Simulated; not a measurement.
# Zn2AgAuCl6, r2SCAN: a self-consistent calculation at fixed positions

Program: an electronic-structure code (development build), plane waves with its own PAW datasets. The cell is a known structure type with other elements put in, at an estimated volume. It was generated, and needn't be a real material.

## Input

Lengths are in Å, energies in eV and positions fractional. Keys for the starting density, mixing and convergence are left out.

```yaml
crystal:
  lattice:
    - [0.0, 4.846344, 4.846344]
    - [4.846344, 0.0, 4.846344]
    - [4.846344, 4.846344, 0.0]
  atoms:
    - { symbol: Zn, position: [0.25, 0.25, 0.25] }
    - { symbol: Zn, position: [0.75, 0.75, 0.75] }
    - { symbol: Ag, position: [0.5, 0.5, 0.5] }
    - { symbol: Au, position: [0.0, 0.0, 0.0] }
    - { symbol: Cl, position: [0.76, 0.24, 0.24] }
    - { symbol: Cl, position: [0.24, 0.76, 0.24] }
    - { symbol: Cl, position: [0.24, 0.76, 0.76] }
    - { symbol: Cl, position: [0.76, 0.24, 0.76] }
    - { symbol: Cl, position: [0.24, 0.24, 0.76] }
    - { symbol: Cl, position: [0.76, 0.76, 0.24] }
kpoints:
  mp_grid: { grid: [3, 3, 3], shift: [0.0, 0.0, 0.0] }
magnetization:
  spin_polarized: false
scf:
  occupations: { method: fermi_dirac }
  lower_state_search: "off"
hamiltonian:
  pseudopotentials: { kind: paw }
  xc: r2scan
basis:
  ecutwfc: 500
```

## Result

- Free energy: -33921.1409 eV per cell, -3392.1141 eV per atom (its zero depends on the PAW datasets)
- Energy extrapolated to zero smearing: -33921.0314 eV per cell
- Valence electrons: 104
- k-points at the start of the run: 4
- Spin: not polarised

Electrons near each atom are the smooth valence density's integral over a sphere (radii in Å: Zn 1.40, Ag 1.40, Au 1.40, Cl 1.28). The spheres may overlap, only waves up to 11 Å⁻¹ are summed, and the values aren't ionic charges.

| Atom | Electrons |
|---|---|
| Zn 1 | 10.62 |
| Zn 2 | 10.62 |
| Ag 3 | 18.05 |
| Au 4 | 18.20 |
| Cl 5 | 6.28 |
| Cl 6 | 6.28 |
| Cl 7 | 6.28 |
| Cl 8 | 6.28 |
| Cl 9 | 6.28 |
| Cl 10 | 6.28 |

Long-wave Fourier components of the smooth valence density, as its integral over the cell times exp(-iG·r), in electrons:

| h k l | d, Å | Re | Im |
|---|---|---|---|
| 0 0 1 | 5.596 | 1.73 | 0.00 |
| 0 1 0 | 5.596 | 1.73 | 0.00 |
| 1 0 0 | 5.596 | 1.73 | 0.00 |
| 1 1 1 | 5.596 | 1.73 | 0.00 |
| 0 1 1 | 4.846 | 21.8 | 0.00 |
| 1 0 1 | 4.846 | 21.8 | 0.00 |
| 1 1 0 | 4.846 | 21.8 | 0.00 |
| 1 2 1 | 3.427 | 36.2 | 0.00 |
| 2 1 1 | 3.427 | 36.2 | 0.00 |
| 0 1 -1 | 3.427 | 36.2 | 0.00 |
| 1 0 -1 | 3.427 | 36.2 | 0.00 |
| 1 1 2 | 3.427 | 36.2 | 0.00 |
| 1 -1 0 | 3.427 | 36.2 | 0.00 |
| 1 1 -1 | 2.922 | -1.45 | 0.00 |

This state isn't known to be the ground state.
